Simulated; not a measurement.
# CsLuBr2, r2SCAN: a self-consistent calculation at fixed positions

Program: an electronic-structure code (development build), plane waves with its own PAW datasets. The cell is a known structure type with other elements put in, then strained and with its atoms displaced. It was generated, and needn't be a real material.

## Input

Lengths are in Å, energies in eV and positions fractional. Keys for the starting density, mixing and convergence are left out.

```yaml
crystal:
  lattice:
    - [2.148131, 3.813708, 0.083785]
    - [-2.254669, 3.875218, 0.031978]
    - [-2.119833, 1.440377, 8.57285]
  atoms:
    - { symbol: Cs, position: [0.508184, 0.990913, 0.499179] }
    - { symbol: Lu, position: [0.993815, 0.021701, 0.998673] }
    - { symbol: Br, position: [0.279537, 0.454334, 0.804751] }
    - { symbol: Br, position: [0.73736, 0.536935, 0.198773] }
kpoints:
  mp_grid: { grid: [5, 5, 2], shift: [0.5, 0.5, 0.5] }
magnetization:
  spin_polarized: false
scf:
  occupations: { method: cold, width: 0.1243 }
  lower_state_search: "off"
hamiltonian:
  pseudopotentials: { kind: paw }
  xc: r2scan
basis:
  ecutwfc: 500
```

## Result

- Free energy: -26019.5807 eV per cell, -6504.8952 eV per atom (its zero depends on the PAW datasets)
- Energy extrapolated to zero smearing: -26019.5799 eV per cell
- Valence electrons: 48
- k-points at the start of the run: 25
- Spin: not polarised

Electrons near each atom are the smooth valence density's integral over a sphere (radii in Å: Cs 1.40, Lu 1.40, Br 1.40). The spheres may overlap, only waves up to 11 Å⁻¹ are summed, and the values aren't ionic charges.

| Atom | Electrons |
|---|---|
| Cs 1 | 6.69 |
| Lu 2 | 22.73 |
| Br 3 | 6.11 |
| Br 4 | 6.10 |

Long-wave Fourier components of the smooth valence density, as its integral over the cell times exp(-iG·r), in electrons:

| h k l | d, Å | Re | Im |
|---|---|---|---|
| 0 0 1 | 8.575 | 20.0 | 0.11 |
| 0 0 2 | 4.287 | 17.9 | 0.55 |
| 0 1 1 | 3.820 | 14.2 | -2.75 |
| 1 1 0 | 3.783 | 13.8 | -1.89 |
| 1 0 0 | 3.752 | 13.8 | 1.03 |
| 1 1 1 | 3.712 | 15.6 | -1.38 |
| 0 1 0 | 3.708 | 15.5 | -2.58 |
| 1 0 -1 | 3.586 | 15.4 | 0.66 |
| 1 0 1 | 3.306 | 27.6 | 0.31 |
| 0 1 2 | 3.305 | 27.6 | -1.89 |
| 1 1 -1 | 3.255 | 27.1 | -1.99 |
| 1 1 2 | 3.124 | 11.2 | -1.33 |
| 0 1 -1 | 3.099 | 10.7 | -2.83 |
| 1 0 -2 | 2.992 | 11.3 | 0.66 |

This state isn't known to be the ground state.
